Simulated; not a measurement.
# S, r2SCAN: a self-consistent calculation at fixed positions

Program: an electronic-structure code (development build), plane waves with its own PAW datasets. The system is an isolated atom, molecule or cluster in a periodic box.

## Input

Lengths are in Å, energies in eV and positions fractional. Keys for the starting density, mixing and convergence are left out.

```yaml
crystal:
  lattice:
    - [9.752374, 0.0, 0.0]
    - [0.0, 11.660713, 0.0]
    - [0.0, 0.0, 10.250951]
  atoms:
    - { symbol: S, position: [0.639045, 0.994077, 0.519056] }
kpoints:
  mp_grid: { grid: [1, 1, 1], shift: [0.0, 0.0, 0.0] }
magnetization:
  spin_polarized: false
scf:
  occupations: { method: gaussian, width: 0.1826 }
  lower_state_search: "off"
hamiltonian:
  pseudopotentials: { kind: paw }
  xc: r2scan
basis:
  ecutwfc: 500
```

## Result

- Free energy: -901.6072 eV per cell, -901.6072 eV per atom (its zero depends on the PAW datasets)
- Energy extrapolated to zero smearing: -901.4663 eV per cell
- Valence electrons: 6
- k-points at the start of the run: 1
- Spin: not polarised

Electrons near each atom are the smooth valence density's integral over a sphere (radii in Å: S 1.32). The spheres may overlap, only waves up to 11 Å⁻¹ are summed, and the values aren't ionic charges.

| Atom | Electrons |
|---|---|
| S 1 | 4.69 |

Long-wave Fourier components of the smooth valence density, as its integral over the cell times exp(-iG·r), in electrons:

| h k l | d, Å | Re | Im |
|---|---|---|---|
| 0 1 0 | 11.661 | 5.64 | 0.21 |
| 0 0 1 | 10.251 | -5.50 | 0.66 |
| 1 0 0 | 9.752 | -3.53 | 4.21 |
| 0 1 1 | 7.699 | -5.20 | 0.43 |
| 0 1 -1 | 7.699 | -5.15 | -0.81 |
| 1 1 0 | 7.481 | -3.47 | 3.84 |
| 1 -1 0 | 7.481 | -3.17 | 4.09 |
| 1 0 1 | 7.066 | 2.78 | -4.26 |
| 1 0 -1 | 7.066 | 3.71 | -3.48 |
| 1 1 1 | 6.043 | 2.76 | -3.91 |
| 1 1 -1 | 6.043 | 3.61 | -3.15 |
| 1 -1 1 | 6.043 | 2.46 | -4.11 |
| 1 -1 -1 | 6.043 | 3.37 | -3.41 |
| 0 2 0 | 5.830 | 4.70 | 0.35 |

This state isn't known to be the ground state.
